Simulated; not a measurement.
# Cu4O8Ag4, PBE +U: a self-consistent calculation at fixed positions

Program: an electronic-structure code (development build), plane waves with its own PAW datasets. The cell matches entry 3000419 of the Crystallography Open Database, at 1.000 times its volume per atom.

## Input

Lengths are in Å, energies in eV and positions fractional. Keys for the starting density, mixing and convergence are left out.

```yaml
crystal:
  lattice:
    - [3.03866719, 0.0, 0.0]
    - [-1.51933359, 2.63156178, 0.0]
    - [0.0, 0.0, 24.78728515]
  atoms:
    - { symbol: Cu, position: [0.0, 0.0, 0.0], spin: 1.0 }
    - { symbol: Cu, position: [0.0, 0.0, 0.5], spin: -1.0 }
    - { symbol: Cu, position: [0.0, 0.0, 0.25], spin: 1.0 }
    - { symbol: Cu, position: [0.0, 0.0, 0.75], spin: -1.0 }
    - { symbol: O, position: [0.33333, 0.66667, 0.041665] }
    - { symbol: O, position: [0.33333, 0.66667, 0.541665] }
    - { symbol: O, position: [0.66667, 0.33333, 0.291665] }
    - { symbol: O, position: [0.66667, 0.33333, 0.791665] }
    - { symbol: O, position: [0.33333, 0.66667, 0.208335] }
    - { symbol: O, position: [0.33333, 0.66667, 0.708335] }
    - { symbol: O, position: [0.66667, 0.33333, 0.458335] }
    - { symbol: O, position: [0.66667, 0.33333, 0.958335] }
    - { symbol: Ag, position: [0.33333, 0.66667, 0.125] }
    - { symbol: Ag, position: [0.33333, 0.66667, 0.625] }
    - { symbol: Ag, position: [0.66667, 0.33333, 0.375] }
    - { symbol: Ag, position: [0.66667, 0.33333, 0.875] }
kpoints:
  mp_grid: { grid: [7, 7, 1], shift: [0.0, 0.0, 0.0] }
magnetization:
  spin_polarized: true
scf:
  occupations: { method: fermi_dirac }
hamiltonian:
  pseudopotentials: { kind: paw }
  xc: pbe
  hubbard:
    projectors: all-electron-ortho-atomic
    sites: [{ species: Cu, l: d, u_eff: 4.16 }]
basis:
  ecutwfc: 420
```

## Result

- Free energy: -61383.2895 eV per cell, -3836.4556 eV per atom (its zero depends on the PAW datasets)
- Energy extrapolated to zero smearing: -61383.2053 eV per cell
- Valence electrons: 200
- k-points at the start of the run: 8
- Spin: collinear
- Total spin moment of the cell: about 0.0 μB

Electrons near each atom are the smooth valence density's integral over a sphere (radii in Å: Cu 1.40, O 0.95, Ag 1.40). The spheres may overlap, only waves up to 11 Å⁻¹ are summed, and the values aren't ionic charges. The spin moments are the program's own, from other spheres that don't overlap.

| Atom | Electrons | Spin moment, μB |
|---|---|---|
| Cu 1 | 18.97 | 0.78 |
| Cu 2 | 18.97 | -0.78 |
| Cu 3 | 18.97 | 0.78 |
| Cu 4 | 18.97 | -0.78 |
| O 5 | 5.59 | 0.42 |
| O 6 | 5.59 | -0.42 |
| O 7 | 5.59 | 0.43 |
| O 8 | 5.59 | -0.43 |
| O 9 | 5.59 | 0.42 |
| O 10 | 5.59 | -0.42 |
| O 11 | 5.59 | -0.43 |
| O 12 | 5.59 | 0.43 |
| Ag 13 | 18.09 | 0.06 |
| Ag 14 | 18.09 | -0.06 |
| Ag 15 | 18.09 | 0.00 |
| Ag 16 | 18.09 | 0.00 |

Long-wave Fourier components of the smooth valence density, as the integral over the cell of the density times exp(-iG·r), in electrons:

| h k l | d, Å | Re | Im |
|---|---|---|---|
| 0 0 4 | 6.197 | 24.7 | 0.00 |
| 0 0 8 | 3.098 | 91.9 | 0.00 |
| 0 1 0 | 2.632 | 15.5 | 0.00 |
| 1 -1 0 | 2.632 | 15.5 | 0.00 |
| 1 0 0 | 2.632 | 15.5 | 0.00 |
| 0 1 2 | 2.574 | 52.0 | 0.00 |
| 0 1 -2 | 2.574 | -52.0 | 0.00 |
| 1 -1 2 | 2.574 | 52.0 | 0.00 |
| 1 -1 -2 | 2.574 | -52.0 | 0.00 |
| 1 0 2 | 2.574 | -52.0 | 0.00 |
| 1 0 -2 | 2.574 | 52.0 | 0.00 |
| 0 1 4 | 2.422 | 65.2 | 0.00 |
| 0 1 -4 | 2.422 | 65.2 | 0.00 |
| 1 0 4 | 2.422 | 65.2 | 0.00 |

This state isn't known to be the ground state.
